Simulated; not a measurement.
# S2TlCr2, HSE06: a self-consistent calculation at fixed positions

Program: an electronic-structure code (development build), plane waves with its own PAW datasets. The cell is a known structure type with other elements put in, at an estimated volume. It was generated, and needn't be a real material.

## Input

Lengths are in Å, energies in eV and positions fractional. Keys for the starting density, mixing and convergence are left out.

```yaml
crystal:
  lattice:
    - [0.0, 3.74317083, 0.0]
    - [3.74317083, 0.0, 0.0]
    - [1.87158541, 1.87158541, -6.48175858]
  atoms:
    - { symbol: S, position: [0.3474, 0.3474, 0.3052] }
    - { symbol: S, position: [0.6526, 0.6526, 0.6948] }
    - { symbol: Tl, position: [0.0, 0.0, 0.0] }
    - { symbol: Cr, position: [0.75, 0.25, 0.5], spin: 3.0 }
    - { symbol: Cr, position: [0.25, 0.75, 0.5], spin: -3.0 }
kpoints:
  mp_grid: { grid: [5, 5, 3], shift: [0, 0, 0] }
magnetization:
  spin_polarized: true
scf:
  occupations: { method: fermi_dirac }
hamiltonian:
  pseudopotentials: { kind: paw }
  xc: hse06
basis:
  ecutwfc: 420
```

## Result

- Free energy: -20008.0399 eV per cell, -4001.6080 eV per atom (its zero depends on the PAW datasets)
- Energy extrapolated to zero smearing: -20008.0103 eV per cell
- Valence electrons: 53
- k-points at the start of the run: 24
- Spin: collinear
- Total spin moment of the cell: about 0.0 μB

Electrons near each atom are the smooth valence density's integral over a sphere (radii in Å: S 1.32, Tl 1.40, Cr 1.40). The spheres may overlap, only waves up to 11 Å⁻¹ are summed, and the values aren't ionic charges. The spin moments are the program's own, from other spheres that don't overlap.

| Atom | Electrons | Spin moment, μB |
|---|---|---|
| S 1 | 5.76 | 0.00 |
| S 2 | 5.76 | 0.00 |
| Tl 3 | 11.16 | 0.00 |
| Cr 4 | 13.97 | 2.89 |
| Cr 5 | 13.97 | -2.89 |

Long-wave Fourier components of the smooth valence density, as its integral over the cell times exp(-iG·r), in electrons:

| h k l | d, Å | Re | Im |
|---|---|---|---|
| 0 0 1 | 6.482 | -17.7 | 0.00 |
| 0 1 0 | 3.596 | 4.22 | 0.00 |
| 0 1 1 | 3.596 | 4.22 | 0.00 |
| 1 0 0 | 3.596 | 4.22 | 0.00 |
| 1 0 1 | 3.596 | 4.22 | 0.00 |
| 0 0 2 | 3.241 | 22.7 | 0.00 |
| 0 1 -1 | 2.829 | 11.0 | 0.00 |
| 1 0 -1 | 2.829 | 11.0 | 0.00 |
| 0 1 2 | 2.829 | 11.0 | 0.00 |
| 1 0 2 | 2.829 | 11.0 | 0.00 |
| 1 -1 0 | 2.647 | -6.99 | 0.00 |
| 1 1 1 | 2.647 | -6.99 | 0.00 |
| 1 1 2 | 2.450 | 20.4 | 0.00 |
| 1 -1 1 | 2.450 | 20.4 | 0.00 |

This state isn't known to be the ground state. A hybrid can settle in a wrong state on a partly filled d or f shell, so these values are doubtful.
